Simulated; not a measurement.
# Nd2Ti2S2O5, PBE: a self-consistent calculation at fixed positions

Program: an electronic-structure code (development build), plane waves with its own PAW datasets. The cell is strained, with displaced atoms. It was generated, and needn't be a real material.

## Input

Lengths are in Å, energies in eV and positions fractional. Keys for the starting density, mixing and convergence are left out.

```yaml
crystal:
  lattice:
    - [0.073865, 3.862845, -0.005515]
    - [3.955951, 0.073865, 0.019201]
    - [1.95738, 1.984878, -11.449406]
  atoms:
    - { symbol: Nd, position: [0.367677, 0.34014, 0.329568] }
    - { symbol: Nd, position: [0.679804, 0.66296, 0.665509] }
    - { symbol: Ti, position: [0.060235, 0.098289, 0.841242] }
    - { symbol: Ti, position: [0.917678, 0.906911, 0.155129] }
    - { symbol: S, position: [0.202188, 0.203968, 0.593168] }
    - { symbol: S, position: [0.773161, 0.80356, 0.412066] }
    - { symbol: O, position: [0.570422, 0.093954, 0.815226] }
    - { symbol: O, position: [0.095628, 0.603268, 0.805394] }
    - { symbol: O, position: [0.396855, 0.896756, 0.198042] }
    - { symbol: O, position: [0.903495, 0.391938, 0.201052] }
    - { symbol: O, position: [0.991545, 0.988014, 0.996552] }
kpoints:
  mp_grid: { grid: [5, 5, 2], shift: [0.5, 0.5, 0.0] }
magnetization:
  spin_polarized: false
scf:
  occupations: { method: fermi_dirac }
  lower_state_search: "off"
hamiltonian:
  pseudopotentials: { kind: paw }
  xc: pbe
basis:
  ecutwfc: 420
```

## Result

- Free energy: -24318.1271 eV per cell, -2210.7388 eV per atom (its zero depends on the PAW datasets)
- Energy extrapolated to zero smearing: -24317.5141 eV per cell
- Valence electrons: 94
- k-points at the start of the run: 26
- Spin: not polarised

Electrons near each atom are the smooth valence density's integral over a sphere (radii in Å: Nd 1.40, Ti 1.40, S 1.32, O 0.95). The spheres may overlap, only waves up to 11 Å⁻¹ are summed, and the values aren't ionic charges.

| Atom | Electrons |
|---|---|
| Nd 1 | 11.54 |
| Nd 2 | 11.50 |
| Ti 3 | 11.88 |
| Ti 4 | 11.63 |
| S 5 | 5.41 |
| S 6 | 5.41 |
| O 7 | 5.70 |
| O 8 | 5.68 |
| O 9 | 5.70 |
| O 10 | 5.69 |
| O 11 | 5.75 |

Long-wave Fourier components of the smooth valence density, as the integral over the cell of the density times exp(-iG·r), in electrons:

| h k l | d, Å | Re | Im |
|---|---|---|---|
| 0 0 1 | 11.456 | 4.05 | -0.01 |
| 0 0 2 | 5.728 | -26.5 | 0.68 |
| 0 1 0 | 3.903 | 12.6 | 0.32 |
| 0 1 1 | 3.890 | 14.5 | 0.22 |
| 0 0 3 | 3.819 | -11.0 | 2.16 |
| 1 0 1 | 3.809 | 14.5 | 2.07 |
| 1 0 0 | 3.805 | 12.2 | 1.97 |
| 0 1 -1 | 3.525 | 15.8 | -0.13 |
| 0 1 2 | 3.497 | 18.9 | 1.28 |
| 1 0 2 | 3.450 | 15.2 | -1.38 |
| 1 0 -1 | 3.441 | 16.3 | -2.51 |
| 0 1 -2 | 3.008 | -8.08 | 0.43 |
| 0 1 3 | 2.979 | -6.92 | 0.23 |
| 1 0 3 | 2.957 | -8.61 | 0.50 |

This state isn't known to be the ground state. Spin polarisation was switched off, and a magnetic state may lie much lower.
